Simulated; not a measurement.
# GeAl2S4Sr, HSE06: a self-consistent calculation at fixed positions

Program: an electronic-structure code (development build), plane waves with its own PAW datasets. The cell is a known structure type with other elements put in, at an estimated volume. It was generated, and needn't be a real material.

## Input

Lengths are in Å, energies in eV and positions fractional. Keys for the starting density, mixing and convergence are left out.

```yaml
crystal:
  lattice:
    - [-3.343087, 3.343087, 3.925239]
    - [3.343087, -3.343087, 3.925239]
    - [3.343087, 3.343087, -3.925239]
  atoms:
    - { symbol: Ge, position: [0.5, 0.5, 0.0] }
    - { symbol: Al, position: [0.75, 0.25, 0.5] }
    - { symbol: Al, position: [0.25, 0.75, 0.5] }
    - { symbol: S, position: [0.5323, 0.5323, 0.3766] }
    - { symbol: S, position: [0.4677, 0.8443, 0.0] }
    - { symbol: S, position: [0.1557, 0.1557, 0.6234] }
    - { symbol: S, position: [0.8443, 0.4677, 0.0] }
    - { symbol: Sr, position: [0.0, 0.0, 0.0] }
kpoints:
  mp_grid: { grid: [2, 2, 3], shift: [0, 0, 0] }
magnetization:
  spin_polarized: false
scf:
  occupations: { method: fermi_dirac, width: 0.0151 }
hamiltonian:
  pseudopotentials: { kind: paw }
  xc: hse06
basis:
  ecutwfc: 420
```

## Result

The hybrid ran on the mesh above. Its free energy and density were then corrected to a 4×4×4 mesh, by adding the change that a PBE run showed between the two meshes.

- Free energy: -12532.4719 eV per cell, -1566.5590 eV per atom (its zero depends on the PAW datasets)
- Valence electrons: 54
- k-points at the start of the run: 6
- Spin: not polarised

Electrons near each atom are the smooth valence density's integral over a sphere (radii in Å: Ge 1.40, Al 1.40, S 1.32, Sr 1.40). The spheres may overlap, only waves up to 11 Å⁻¹ are summed, and the values aren't ionic charges.

| Atom | Electrons |
|---|---|
| Ge 1 | 13.65 |
| Al 2 | 1.92 |
| Al 3 | 1.92 |
| S 4 | 5.47 |
| S 5 | 5.48 |
| S 6 | 5.48 |
| S 7 | 5.48 |
| Sr 8 | 7.94 |

Long-wave Fourier components of the smooth valence density, as its integral over the cell times exp(-iG·r), in electrons:

| h k l | d, Å | Re | Im |
|---|---|---|---|
| 0 1 0 | 5.090 | -8.57 | 0.00 |
| 0 1 -1 | 5.090 | -8.57 | 0.00 |
| 1 0 0 | 5.090 | -8.57 | 0.00 |
| 1 0 -1 | 5.090 | -8.57 | 0.00 |
| 0 0 1 | 4.728 | 17.8 | 0.00 |
| 1 -1 0 | 4.728 | 17.8 | 0.00 |
| 1 1 -1 | 3.925 | 9.16 | 0.00 |
| 1 -1 1 | 3.343 | 7.94 | 0.00 |
| 1 -1 -1 | 3.343 | 7.94 | 0.00 |
| 0 2 -1 | 3.020 | 14.4 | 8.48 |
| 1 1 0 | 3.020 | 14.4 | -8.47 |
| 1 1 -2 | 3.020 | 14.4 | -8.49 |
| 2 0 -1 | 3.020 | 14.4 | 8.48 |
| 0 1 1 | 2.794 | -3.59 | 5.06 |

This state isn't known to be the ground state.
